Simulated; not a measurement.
# Li4Cu4O8, PBE +U: a self-consistent calculation at fixed positions

Program: an electronic-structure code (development build), plane waves with its own PAW datasets. The cell is a known structure type with other elements put in, at an estimated volume. It was generated, and needn't be a real material.

## Input

Lengths are in Å, energies in eV and positions fractional. Keys for the starting density, mixing and convergence are left out.

```yaml
crystal:
  lattice:
    - [4.60546165, 0.0, 2.82653415]
    - [0.0, 5.78762637, 0.0]
    - [4.60546165, 0.0, -2.82653415]
  atoms:
    - { symbol: Li, position: [0.25, 0.111, 0.0] }
    - { symbol: Li, position: [0.75, 0.111, 0.5] }
    - { symbol: Li, position: [0.25, 0.889, 0.5] }
    - { symbol: Li, position: [0.75, 0.889, 0.0] }
    - { symbol: Cu, position: [0.25, 0.6324, 0.0] }
    - { symbol: Cu, position: [0.75, 0.6324, 0.5] }
    - { symbol: Cu, position: [0.25, 0.3676, 0.5] }
    - { symbol: Cu, position: [0.75, 0.3676, 0.0] }
    - { symbol: O, position: [0.0, 0.1406, 0.75] }
    - { symbol: O, position: [0.5, 0.1406, 0.25] }
    - { symbol: O, position: [0.0, 0.8594, 0.25] }
    - { symbol: O, position: [0.5, 0.8594, 0.75] }
    - { symbol: O, position: [0.0, 0.5993, 0.75] }
    - { symbol: O, position: [0.5, 0.5993, 0.25] }
    - { symbol: O, position: [0.0, 0.4007, 0.25] }
    - { symbol: O, position: [0.5, 0.4007, 0.75] }
kpoints:
  mp_grid: { grid: [4, 3, 4], shift: [0.0, 0.5, 0.0] }
magnetization:
  spin_polarized: true
scf:
  occupations: { method: fermi_dirac }
hamiltonian:
  pseudopotentials: { kind: paw }
  xc: pbe
  hubbard:
    projectors: all-electron-ortho-atomic
    sites: [{ species: Cu, l: d, u_eff: 1.96 }]
basis:
  ecutwfc: 420
```

## Result

- Free energy: -31853.2774 eV per cell, -1990.8298 eV per atom (its zero depends on the PAW datasets)
- Energy extrapolated to zero smearing: -31853.1484 eV per cell
- Valence electrons: 136
- k-points at the start of the run: 14
- Spin: collinear
- Total spin moment of the cell: about 3.2 μB

Electrons near each atom are the smooth valence density's integral over a sphere (radii in Å: Li 1.40, Cu 1.40, O 0.95). The spheres may overlap, only waves up to 11 Å⁻¹ are summed, and the values aren't ionic charges. The spin moments are the program's own, from other spheres that don't overlap.

| Atom | Electrons | Spin moment, μB |
|---|---|---|
| Li 1 | 3.17 | 0.01 |
| Li 2 | 3.17 | 0.01 |
| Li 3 | 3.17 | 0.01 |
| Li 4 | 3.17 | 0.01 |
| Cu 5 | 19.19 | 0.42 |
| Cu 6 | 19.19 | 0.42 |
| Cu 7 | 19.19 | 0.42 |
| Cu 8 | 19.19 | 0.42 |
| O 9 | 5.62 | 0.09 |
| O 10 | 5.62 | 0.09 |
| O 11 | 5.62 | 0.09 |
| O 12 | 5.62 | 0.09 |
| O 13 | 5.58 | 0.26 |
| O 14 | 5.58 | 0.26 |
| O 15 | 5.58 | 0.26 |
| O 16 | 5.58 | 0.26 |

Long-wave Fourier components of the smooth valence density, as its integral over the cell times exp(-iG·r), in electrons:

| h k l | d, Å | Re | Im |
|---|---|---|---|
| 0 1 0 | 5.788 | -43.0 | 0.00 |
| 1 1 1 | 3.604 | 44.2 | 0.00 |
| 1 -1 1 | 3.604 | -44.2 | 0.00 |
| 0 2 0 | 2.894 | -1.85 | 0.00 |
| 1 1 -1 | 2.540 | 31.9 | 0.00 |
| 1 -1 -1 | 2.540 | -31.9 | 0.00 |
| 1 2 1 | 2.450 | -29.1 | 0.00 |
| 1 -2 1 | 2.450 | 29.1 | 0.00 |
| 0 0 2 | 2.409 | 28.3 | 0.00 |
| 2 0 0 | 2.409 | -28.3 | 0.00 |
| 2 0 2 | 2.303 | -84.5 | 0.00 |
| 0 1 2 | 2.224 | -25.8 | 0.00 |
| 0 1 -2 | 2.224 | -25.8 | 0.00 |
| 2 1 0 | 2.224 | 25.8 | 0.00 |

This state isn't known to be the ground state.
